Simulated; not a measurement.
# NaRhRb2F6, PBE +U: a self-consistent calculation at fixed positions

Program: an electronic-structure code (development build), plane waves with its own PAW datasets. The cell is strained, with displaced atoms. It was generated, and needn't be a real material.

## Input

Lengths are in Å, energies in eV and positions fractional. Keys for the starting density, mixing and convergence are left out.

```yaml
crystal:
  lattice:
    - [0.027096, 4.074456, 4.263146]
    - [4.265358, -0.083769, 4.37401]
    - [4.285923, 4.205885, -0.104334]
  atoms:
    - { symbol: Na, position: [0.502803, 0.530487, 0.482472] }
    - { symbol: Rh, position: [0.007727, 0.004864, 0.989986] }
    - { symbol: Rb, position: [0.236337, 0.27037, 0.261223] }
    - { symbol: Rb, position: [0.736526, 0.776712, 0.734952] }
    - { symbol: F, position: [0.743752, 0.238587, 0.251884] }
    - { symbol: F, position: [0.234053, 0.765915, 0.240919] }
    - { symbol: F, position: [0.244208, 0.754862, 0.757198] }
    - { symbol: F, position: [0.750092, 0.263372, 0.772023] }
    - { symbol: F, position: [0.219941, 0.231228, 0.783671] }
    - { symbol: F, position: [0.757508, 0.760707, 0.256175] }
kpoints:
  mp_grid: { grid: [4, 4, 4], shift: [0.5, 0.5, 0.0] }
magnetization:
  spin_polarized: true
  magnetic_field: 27.73
scf:
  occupations: { method: gaussian, width: 0.0946 }
hamiltonian:
  pseudopotentials: { kind: paw }
  xc: pbe
  hubbard:
    projectors: all-electron-ortho-atomic
    sites: [{ species: Rh, l: d, u_eff: 1.97 }]
basis:
  ecutwfc: 420
```

## Result

- Free energy: -19279.9495 eV per cell, -1927.9950 eV per atom (its zero depends on the PAW datasets)
- Energy extrapolated to zero smearing: -19279.9495 eV per cell
- Valence electrons: 86
- k-points at the start of the run: 32
- Spin: collinear, with every site's spin moment under 0.01 μB

Electrons near each atom are the smooth valence density's integral over a sphere (radii in Å: Na 1.40, Rh 1.40, Rb 1.40, F 0.96). The spheres may overlap, only waves up to 11 Å⁻¹ are summed, and the values aren't ionic charges.

| Atom | Electrons |
|---|---|
| Na 1 | 8.59 |
| Rh 2 | 16.36 |
| Rb 3 | 7.47 |
| Rb 4 | 7.46 |
| F 5 | 6.67 |
| F 6 | 6.71 |
| F 7 | 6.69 |
| F 8 | 6.70 |
| F 9 | 6.72 |
| F 10 | 6.68 |

Eigenvalues of the Hubbard occupation matrices (spin up; spin down):

- Rh 2 4d: 0.33 0.34 0.99 1.00 1.00; 0.33 0.34 0.99 1.00 1.00

Long-wave Fourier components of the smooth valence density, as its integral over the cell times exp(-iG·r), in electrons:

| h k l | d, Å | Re | Im |
|---|---|---|---|
| 0 0 1 | 5.028 | 7.68 | -0.25 |
| 0 1 0 | 4.995 | 8.47 | 1.09 |
| 1 1 1 | 4.867 | 11.2 | 0.37 |
| 1 0 0 | 4.825 | 8.12 | -0.33 |
| 1 1 0 | 4.367 | 21.5 | -2.85 |
| 0 1 1 | 4.262 | 21.2 | -1.40 |
| 1 0 1 | 4.178 | 21.4 | -0.93 |
| 0 1 -1 | 3.098 | 14.9 | -4.94 |
| 1 2 1 | 3.053 | 14.4 | -6.55 |
| 1 0 -1 | 3.047 | 15.0 | -3.30 |
| 1 1 2 | 3.001 | 14.7 | -0.13 |
| 1 -1 0 | 2.967 | 14.1 | 1.62 |
| 2 1 1 | 2.946 | 14.6 | -0.52 |
| 1 1 -1 | 2.656 | 1.36 | -0.10 |

This state isn't known to be the ground state.
